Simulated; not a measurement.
# InNTb3, HSE06: a self-consistent calculation at fixed positions

Program: an electronic-structure code (development build), plane waves with its own PAW datasets. The cell is a known structure type with other elements put in, at an estimated volume. It was generated, and needn't be a real material.

## Input

Lengths are in Å, energies in eV and positions fractional. Keys for the starting density, mixing and convergence are left out.

```yaml
crystal:
  lattice:
    - [4.782562, 0.0, 0.0]
    - [0.0, 4.782562, 0.0]
    - [0.0, 0.0, 4.782562]
  atoms:
    - { symbol: In, position: [0.0, 0.0, 0.0] }
    - { symbol: "N", position: [0.5, 0.5, 0.5] }
    - { symbol: Tb, position: [0.5, 0.5, 0.0], spin: 6.0 }
    - { symbol: Tb, position: [0.0, 0.5, 0.5], spin: 6.0 }
    - { symbol: Tb, position: [0.5, 0.0, 0.5], spin: 6.0 }
kpoints:
  mp_grid: { grid: [4, 4, 4], shift: [0, 0, 0] }
magnetization:
  spin_polarized: true
scf:
  occupations: { method: gaussian, width: 0.06 }
hamiltonian:
  pseudopotentials: { kind: paw }
  xc: hse06
basis:
  ecutwfc: 420
```

## Result

- Free energy: -35827.3371 eV per cell, -7165.4674 eV per atom (its zero depends on the PAW datasets)
- Energy extrapolated to zero smearing: -35827.3349 eV per cell
- Valence electrons: 75
- k-points at the start of the run: 10
- Spin: collinear
- Total spin moment of the cell: about 18.6 μB

Electrons near each atom are the smooth valence density's integral over a sphere (radii in Å: In 1.40, N 1.02, Tb 1.40). The spheres may overlap, only waves up to 11 Å⁻¹ are summed, and the values aren't ionic charges. The spin moments are the program's own, from other spheres that don't overlap.

| Atom | Electrons | Spin moment, μB |
|---|---|---|
| In 1 | 11.58 | -0.10 |
| N 2 | 4.94 | -0.11 |
| Tb 3 | 16.79 | 6.01 |
| Tb 4 | 16.79 | 6.01 |
| Tb 5 | 16.79 | 6.01 |

Long-wave Fourier components of the smooth valence density, as its integral over the cell times exp(-iG·r), in electrons:

| h k l | d, Å | Re | Im |
|---|---|---|---|
| 0 0 1 | 4.783 | -9.10 | 0.00 |
| 0 1 0 | 4.783 | -9.10 | 0.00 |
| 1 0 0 | 4.783 | -9.10 | 0.00 |
| 0 1 1 | 3.382 | -0.29 | 0.00 |
| 0 1 -1 | 3.382 | -0.29 | 0.00 |
| 1 0 1 | 3.382 | -0.29 | 0.00 |
| 1 0 -1 | 3.382 | -0.29 | 0.00 |
| 1 1 0 | 3.382 | -0.29 | 0.00 |
| 1 -1 0 | 3.382 | -0.29 | 0.00 |
| 1 1 1 | 2.761 | 35.8 | 0.00 |
| 1 1 -1 | 2.761 | 35.8 | 0.00 |
| 1 -1 1 | 2.761 | 35.8 | 0.00 |
| 1 -1 -1 | 2.761 | 35.8 | 0.00 |
| 0 0 2 | 2.391 | 36.9 | 0.00 |

This state isn't known to be the ground state. A hybrid can settle in a wrong state on a partly filled d or f shell, so these values are doubtful.
